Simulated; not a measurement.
# Ca2Mo2O8, PBEsol with spin-orbit coupling: a self-consistent calculation at fixed positions

Program: an electronic-structure code (development build), plane waves with its own PAW datasets. The cell matches entry 8100225 of the Crystallography Open Database, at 1.000 times its volume per atom.

## Input

Lengths are in Å, energies in eV and positions fractional. Keys for the starting density, mixing and convergence are left out.

```yaml
crystal:
  lattice:
    - [-2.55976, 5.38415, 2.55384]
    - [2.47444, -5.38415, 2.55384]
    - [2.55976, 5.38415, -2.55384]
  atoms:
    - { symbol: Ca, position: [0.6117, 0.25, 0.8617] }
    - { symbol: Ca, position: [0.3883, 0.75, 0.1383] }
    - { symbol: Mo, position: [0.1216, 0.25, 0.3716] }
    - { symbol: Mo, position: [0.8784, 0.75, 0.6284] }
    - { symbol: O, position: [0.1755, 0.118, 0.8695] }
    - { symbol: O, position: [0.7515, 0.382, 0.5575] }
    - { symbol: O, position: [0.8245, 0.882, 0.1305] }
    - { symbol: O, position: [0.2485, 0.618, 0.4425] }
    - { symbol: O, position: [0.0418, 0.324, 0.7178] }
    - { symbol: O, position: [0.3938, 0.176, 0.2178] }
    - { symbol: O, position: [0.9582, 0.676, 0.2822] }
    - { symbol: O, position: [0.6062, 0.824, 0.7822] }
kpoints:
  mp_grid: { grid: [4, 5, 4], shift: [0.0, 0.5, 0.5] }
magnetization:
  noncollinear: true
  spin_orbit: true
scf:
  occupations: { method: fermi_dirac }
hamiltonian:
  pseudopotentials: { kind: paw_fr }
  xc: pbesol
basis:
  ecutwfc: 420
```

## Result

- Free energy: -17878.2696 eV per cell, -1489.8558 eV per atom (its zero depends on the PAW datasets)
- Energy extrapolated to zero smearing: -17878.2696 eV per cell
- Valence electrons: 96
- k-points at the start of the run: 40
- Spin: spinor wavefunctions, with every site's spin moment under 0.01 μB

Electrons near each atom are the smooth valence density's integral over a sphere (radii in Å: Ca 1.40, Mo 1.40, O 0.95). The spheres may overlap, only waves up to 11 Å⁻¹ are summed, and the values aren't ionic charges.

| Atom | Electrons |
|---|---|
| Ca 1 | 8.66 |
| Ca 2 | 8.66 |
| Mo 3 | 15.14 |
| Mo 4 | 15.14 |
| O 5 | 6.00 |
| O 6 | 6.00 |
| O 7 | 6.00 |
| O 8 | 6.00 |
| O 9 | 5.69 |
| O 10 | 5.69 |
| O 11 | 5.69 |
| O 12 | 5.69 |

Long-wave Fourier components of the smooth valence density, as the integral over the cell of the density times exp(-iG·r), in electrons:

| h k l | d, Å | Re | Im |
|---|---|---|---|
| 1 -1 1 | 5.384 | 2.75 | 0.00 |
| 1 0 0 | 4.615 | 10.4 | 0.00 |
| 0 1 -1 | 4.615 | 10.4 | 0.00 |
| 0 0 1 | 4.560 | -7.27 | 0.00 |
| 1 -1 0 | 4.560 | 7.27 | 0.00 |
| 0 1 -2 | 3.002 | -27.2 | 0.00 |
| 2 -1 0 | 3.002 | 27.2 | 0.00 |
| 1 0 1 | 2.967 | -26.9 | 0.00 |
| 1 -2 1 | 2.967 | 26.9 | 0.00 |
| 2 -1 1 | 2.937 | -5.38 | 0.00 |
| 1 -2 2 | 2.937 | -5.38 | 0.00 |
| 1 -1 2 | 2.922 | -7.73 | 0.00 |
| 2 -2 1 | 2.922 | 7.73 | 0.00 |
| 2 -2 2 | 2.692 | -1.57 | 0.00 |

This state isn't known to be the ground state.
